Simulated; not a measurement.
# Ni2N2, PBE +U: a self-consistent calculation at fixed positions

Program: an electronic-structure code (development build), plane waves with its own PAW datasets. The cell is a known structure type with other elements put in, at an estimated volume. It was generated, and needn't be a real material.

## Input

Lengths are in Å, energies in eV and positions fractional. Keys for the starting density, mixing and convergence are left out.

```yaml
crystal:
  lattice:
    - [2.19993194, 2.19993194, 0.0]
    - [-2.19993194, 2.19993194, 0.0]
    - [0.0, 0.0, 4.39986388]
  atoms:
    - { symbol: Ni, position: [0.0, 0.0, 0.0], spin: 3.0 }
    - { symbol: Ni, position: [0.5, 0.5, 0.5], spin: -3.0 }
    - { symbol: "N", position: [0.5, 0.0, 0.25] }
    - { symbol: "N", position: [0.0, 0.5, 0.75] }
kpoints:
  mp_grid: { grid: [6, 6, 4], shift: [0.0, 0.0, 0.5] }
magnetization:
  spin_polarized: true
scf:
  occupations: { method: fermi_dirac }
hamiltonian:
  pseudopotentials: { kind: paw }
  xc: pbe
  hubbard:
    projectors: all-electron-ortho-atomic
    sites: [{ species: Ni, l: d, u_eff: 4.27 }]
basis:
  ecutwfc: 420
```

## Result

- Free energy: -12440.5731 eV per cell, -3110.1433 eV per atom (its zero depends on the PAW datasets)
- Energy extrapolated to zero smearing: -12440.5290 eV per cell
- Valence electrons: 46
- k-points at the start of the run: 20
- Spin: collinear
- Total spin moment of the cell: about 0.0 μB

Electrons near each atom are the smooth valence density's integral over a sphere (radii in Å: Ni 1.38, N 1.02). The spheres may overlap, only waves up to 11 Å⁻¹ are summed, and the values aren't ionic charges. The spin moments are the program's own, from other spheres that don't overlap.

| Atom | Electrons | Spin moment, μB |
|---|---|---|
| Ni 1 | 18.48 | 1.02 |
| Ni 2 | 18.48 | -1.02 |
| N 3 | 4.84 | 0.00 |
| N 4 | 4.84 | 0.00 |

Long-wave Fourier components of the smooth valence density, as its integral over the cell times exp(-iG·r), in electrons:

| h k l | d, Å | Re | Im |
|---|---|---|---|
| 0 1 1 | 2.540 | 24.7 | -5.74 |
| 0 1 -1 | 2.540 | 24.7 | 5.74 |
| 1 0 1 | 2.540 | 24.7 | 5.74 |
| 1 0 -1 | 2.540 | 24.7 | -5.74 |
| 0 0 2 | 2.200 | 17.8 | 0.00 |
| 1 1 0 | 2.200 | 17.8 | 0.00 |
| 1 -1 0 | 2.200 | 17.8 | 0.00 |
| 0 2 0 | 1.556 | 18.6 | 0.00 |
| 1 1 2 | 1.556 | 18.6 | 0.00 |
| 1 1 -2 | 1.556 | 18.6 | 0.00 |
| 1 -1 2 | 1.556 | 18.6 | 0.00 |
| 1 -1 -2 | 1.556 | 18.6 | 0.00 |
| 2 0 0 | 1.556 | 18.6 | 0.00 |
| 0 1 3 | 1.327 | 13.1 | 1.27 |

This state isn't known to be the ground state.
